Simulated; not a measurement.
# Cl8O4Se4, r2SCAN: a self-consistent calculation at fixed positions

Program: an electronic-structure code (development build), plane waves with its own PAW datasets. The cell is a known structure type with other elements put in, at an estimated volume. It was generated, and needn't be a real material.

## Input

Lengths are in Å, energies in eV and positions fractional. Keys for the starting density, mixing and convergence are left out.

```yaml
crystal:
  lattice:
    - [6.551608, 0.0, 0.0]
    - [0.0, 8.650441, 0.0]
    - [0.0, 0.0, 7.235758]
  atoms:
    - { symbol: Cl, position: [0.15, 0.399, 0.283] }
    - { symbol: Cl, position: [0.85, 0.601, 0.783] }
    - { symbol: Cl, position: [0.35, 0.399, 0.783] }
    - { symbol: Cl, position: [0.65, 0.601, 0.283] }
    - { symbol: O, position: [0.246, 0.095, 0.115] }
    - { symbol: O, position: [0.754, 0.905, 0.615] }
    - { symbol: O, position: [0.254, 0.095, 0.615] }
    - { symbol: O, position: [0.746, 0.905, 0.115] }
    - { symbol: Se, position: [0.038, 0.1917, 0.25] }
    - { symbol: Se, position: [0.962, 0.8083, 0.75] }
    - { symbol: Se, position: [0.462, 0.1917, 0.75] }
    - { symbol: Se, position: [0.538, 0.8083, 0.25] }
    - { symbol: Cl, position: [0.883, 0.273, 0.034] }
    - { symbol: Cl, position: [0.117, 0.727, 0.534] }
    - { symbol: Cl, position: [0.617, 0.273, 0.534] }
    - { symbol: Cl, position: [0.383, 0.727, 0.034] }
kpoints:
  mp_grid: { grid: [3, 2, 3], shift: [0.0, 0.5, 0.0] }
magnetization:
  spin_polarized: false
scf:
  occupations: { method: fermi_dirac }
  lower_state_search: "off"
hamiltonian:
  pseudopotentials: { kind: paw }
  xc: r2scan
basis:
  ecutwfc: 500
```

## Result

- Free energy: -32844.3747 eV per cell, -2052.7734 eV per atom (its zero depends on the PAW datasets)
- Energy extrapolated to zero smearing: -32844.3747 eV per cell
- Valence electrons: 144
- k-points at the start of the run: 4
- Spin: not polarised

Electrons near each atom are the smooth valence density's integral over a sphere (radii in Å: Cl 1.28, O 0.95, Se 1.40). The spheres may overlap, only waves up to 11 Å⁻¹ are summed, and the values aren't ionic charges.

| Atom | Electrons |
|---|---|
| Cl 1 | 6.47 |
| Cl 2 | 6.47 |
| Cl 3 | 6.47 |
| Cl 4 | 6.47 |
| O 5 | 5.50 |
| O 6 | 5.50 |
| O 7 | 5.50 |
| O 8 | 5.50 |
| Se 9 | 15.78 |
| Se 10 | 15.78 |
| Se 11 | 15.78 |
| Se 12 | 15.78 |
| Cl 13 | 6.42 |
| Cl 14 | 6.42 |
| Cl 15 | 6.42 |
| Cl 16 | 6.42 |

Long-wave Fourier components of the smooth valence density, as its integral over the cell times exp(-iG·r), in electrons:

| h k l | d, Å | Re | Im |
|---|---|---|---|
| 0 1 0 | 8.650 | 16.8 | 0.00 |
| 1 1 0 | 5.223 | -20.5 | 0.00 |
| 1 -1 0 | 5.223 | 20.5 | 0.00 |
| 0 2 0 | 4.325 | -43.1 | 0.00 |
| 1 1 1 | 4.235 | -55.5 | -12.8 |
| 1 1 -1 | 4.235 | 55.5 | -12.8 |
| 1 -1 1 | 4.235 | 55.5 | 12.8 |
| 1 -1 -1 | 4.235 | -55.5 | 12.8 |
| 0 0 2 | 3.618 | -44.4 | -20.2 |
| 1 2 0 | 3.610 | -15.5 | 0.00 |
| 1 -2 0 | 3.610 | 15.5 | 0.00 |
| 0 1 2 | 3.338 | -4.81 | -19.4 |
| 0 1 -2 | 3.338 | -4.81 | 19.4 |
| 2 0 0 | 3.276 | 18.1 | 0.00 |

This state isn't known to be the ground state.
